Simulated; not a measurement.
# YbAg2In, a composed functional: a self-consistent calculation at fixed positions

Program: an electronic-structure code (development build), plane waves with its own PAW datasets. The cell is a known structure type with other elements put in, at an estimated volume. It was generated, and needn't be a real material.

## Input

Lengths are in Å, energies in eV and positions fractional. Keys for the starting density, mixing and convergence are left out.

```yaml
crystal:
  lattice:
    - [0.0, 3.355291, 3.355291]
    - [3.355291, 0.0, 3.355291]
    - [3.355291, 3.355291, 0.0]
  atoms:
    - { symbol: Yb, position: [0.0, 0.0, 0.0] }
    - { symbol: Ag, position: [0.25, 0.25, 0.25] }
    - { symbol: Ag, position: [0.75, 0.75, 0.75] }
    - { symbol: In, position: [0.5, 0.5, 0.5] }
kpoints:
  mp_grid: { grid: [5, 5, 5], shift: [0.0, 0.0, 0.0] }
magnetization:
  spin_polarized: false
scf:
  occupations: { method: methfessel_paxton, width: 0.0146 }
  lower_state_search: "off"
hamiltonian:
  pseudopotentials: { kind: paw }
  xc: { exchange: { rpbe: 0.25, pbe: 0.75 }, correlation: lyp }
basis:
  ecutwfc: 420
```

## Result

- Free energy: -34562.9815 eV per cell, -8640.7454 eV per atom (its zero depends on the PAW datasets)
- Energy extrapolated to zero smearing: -34562.9813 eV per cell
- Valence electrons: 75
- k-points at the start of the run: 10
- Spin: not polarised

Electrons near each atom are the smooth valence density's integral over a sphere (radii in Å: Yb 1.40, Ag 1.40, In 1.40). The spheres may overlap, only waves up to 11 Å⁻¹ are summed, and the values aren't ionic charges.

| Atom | Electrons |
|---|---|
| Yb 1 | 22.23 |
| Ag 2 | 18.26 |
| Ag 3 | 18.26 |
| In 4 | 11.64 |

Long-wave Fourier components of the smooth valence density, as its integral over the cell times exp(-iG·r), in electrons:

| h k l | d, Å | Re | Im |
|---|---|---|---|
| 0 0 1 | 3.874 | 9.54 | 0.00 |
| 0 1 0 | 3.874 | 9.54 | 0.00 |
| 1 0 0 | 3.874 | 9.54 | 0.00 |
| 1 1 1 | 3.874 | 9.54 | 0.00 |
| 0 1 1 | 3.355 | -1.43 | 0.00 |
| 1 0 1 | 3.355 | -1.43 | 0.00 |
| 1 1 0 | 3.355 | -1.43 | 0.00 |
| 0 1 -1 | 2.373 | 40.4 | 0.00 |
| 1 0 -1 | 2.373 | 40.4 | 0.00 |
| 1 1 2 | 2.373 | 40.4 | 0.00 |
| 1 2 1 | 2.373 | 40.4 | 0.00 |
| 1 -1 0 | 2.373 | 40.4 | 0.00 |
| 2 1 1 | 2.373 | 40.4 | 0.00 |
| 0 1 2 | 2.023 | 7.28 | 0.00 |

This state isn't known to be the ground state.
